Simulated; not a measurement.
# O2PtNi, a composed functional: a self-consistent calculation at fixed positions

Program: an electronic-structure code (development build), plane waves with its own PAW datasets. The cell is a known structure type with other elements put in, then strained and with its atoms displaced. It was generated, and needn't be a real material.

## Input

Lengths are in Å, energies in eV and positions fractional. Keys for the starting density, mixing and convergence are left out.

```yaml
crystal:
  lattice:
    - [-0.012625, 2.687328, 0.002104]
    - [2.903351, -1.357318, 0.002571]
    - [1.722835, -0.012335, -5.327694]
  atoms:
    - { symbol: O, position: [0.141163, 0.285517, 0.302678], spin: 0.0 }
    - { symbol: O, position: [0.851209, 0.705691, 0.704761], spin: 0.0 }
    - { symbol: Pt, position: [0.995149, 0.985772, 0.998145], spin: 0.0 }
    - { symbol: Ni, position: [0.49207, 0.985481, 0.506556], spin: 2.0 }
kpoints:
  mp_grid: { grid: [7, 6, 4], shift: [0, 0, 0] }
magnetization:
  spin_polarized: true
scf:
  occupations: { method: cold, width: 0.0737 }
hamiltonian:
  pseudopotentials: { kind: paw }
  xc:
    exchange: pbe
    correlation: pbe
    exx: { coeff: 0.351, omega: 0.254 }
basis:
  ecutwfc: 420
```

## Result

- Free energy: -19493.4983 eV per cell, -4873.3746 eV per atom (its zero depends on the PAW datasets)
- Energy extrapolated to zero smearing: -19493.4983 eV per cell
- Valence electrons: 48
- k-points at the start of the run: 86
- Spin: collinear, with every site's spin moment under 0.01 μB

Electrons near each atom are the smooth valence density's integral over a sphere (radii in Å: O 0.95, Pt 1.40, Ni 1.38). The spheres may overlap, only waves up to 11 Å⁻¹ are summed, and the values aren't ionic charges.

| Atom | Electrons |
|---|---|
| O 1 | 5.78 |
| O 2 | 5.84 |
| Pt 3 | 16.90 |
| Ni 4 | 19.29 |

Long-wave Fourier components of the smooth valence density, as its integral over the cell times exp(-iG·r), in electrons:

| h k l | d, Å | Re | Im |
|---|---|---|---|
| 0 0 1 | 5.330 | -4.44 | 0.91 |
| 0 1 1 | 2.828 | -10.1 | 0.36 |
| 0 1 0 | 2.757 | 20.7 | 2.01 |
| 0 0 2 | 2.665 | 15.7 | -0.51 |
| 1 -1 0 | 2.424 | 0.97 | -0.02 |
| 1 0 0 | 2.408 | 0.94 | -0.23 |
| 1 -1 -1 | 2.329 | 13.1 | -0.71 |
| 1 0 1 | 2.312 | 13.0 | 0.44 |
| 0 1 2 | 2.301 | 25.1 | 0.91 |
| 0 1 -1 | 2.190 | 2.96 | -0.58 |
| 1 -1 1 | 2.101 | 21.5 | -1.33 |
| 1 0 -1 | 2.093 | 21.4 | 1.30 |
| 1 -1 -2 | 1.929 | -4.40 | -0.93 |
| 1 0 2 | 1.917 | -4.40 | 0.66 |

This state isn't known to be the ground state.
